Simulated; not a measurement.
# Li3Sr4, PBE: a self-consistent calculation at fixed positions

Program: an electronic-structure code (development build), plane waves with its own PAW datasets. The cell is a known structure type with other elements put in, at an estimated volume. It was generated, and needn't be a real material.

## Input

Lengths are in Å, energies in eV and positions fractional. Keys for the starting density, mixing and convergence are left out.

```yaml
crystal:
  lattice:
    - [0.0, 3.844397, 0.0]
    - [6.385647, 0.0, 0.0]
    - [-3.027373, 1.922199, -6.318437]
  atoms:
    - { symbol: Li, position: [0.0, 0.0, 0.0] }
    - { symbol: Li, position: [0.263, 0.725, 0.474] }
    - { symbol: Li, position: [0.737, 0.275, 0.526] }
    - { symbol: Sr, position: [0.3635, 0.9915, 0.273] }
    - { symbol: Sr, position: [0.6365, 0.0085, 0.727] }
    - { symbol: Sr, position: [0.876, 0.444, 0.248] }
    - { symbol: Sr, position: [0.124, 0.556, 0.752] }
kpoints:
  mp_grid: { grid: [5, 3, 3], shift: [0.0, 0.0, 0.5] }
magnetization:
  spin_polarized: false
scf:
  occupations: { method: fermi_dirac }
  lower_state_search: "off"
hamiltonian:
  pseudopotentials: { kind: paw }
  xc: pbe
basis:
  ecutwfc: 420
```

## Result

- Free energy: -14781.5772 eV per cell, -2111.6539 eV per atom (its zero depends on the PAW datasets)
- Energy extrapolated to zero smearing: -14781.4022 eV per cell
- Valence electrons: 49
- k-points at the start of the run: 23
- Spin: not polarised

Electrons near each atom are the smooth valence density's integral over a sphere (radii in Å: Li 1.40, Sr 1.40). The spheres may overlap, only waves up to 11 Å⁻¹ are summed, and the values aren't ionic charges.

| Atom | Electrons |
|---|---|
| Li 1 | 3.06 |
| Li 2 | 3.09 |
| Li 3 | 3.09 |
| Sr 4 | 8.30 |
| Sr 5 | 8.30 |
| Sr 6 | 8.27 |
| Sr 7 | 8.27 |

Long-wave Fourier components of the smooth valence density, as its integral over the cell times exp(-iG·r), in electrons:

| h k l | d, Å | Re | Im |
|---|---|---|---|
| 0 0 1 | 6.318 | -4.72 | 0.00 |
| 0 1 0 | 5.759 | 2.72 | 0.00 |
| 0 1 -1 | 5.639 | 4.64 | 0.00 |
| 1 0 0 | 3.678 | 2.35 | 0.00 |
| 1 0 1 | 3.678 | 2.35 | 0.00 |
| 0 1 1 | 3.559 | -1.62 | 0.00 |
| 0 1 -2 | 3.474 | 2.61 | 0.00 |
| 1 1 0 | 3.293 | -4.83 | 0.00 |
| 1 -1 1 | 3.293 | -4.83 | 0.00 |
| 0 2 -1 | 3.192 | -3.14 | 0.00 |
| 0 0 2 | 3.159 | -13.7 | 0.00 |
| 1 1 1 | 2.937 | -15.9 | 0.00 |
| 1 -1 0 | 2.937 | -15.9 | 0.00 |
| 1 1 -1 | 2.904 | 13.9 | 0.00 |

This state isn't known to be the ground state.
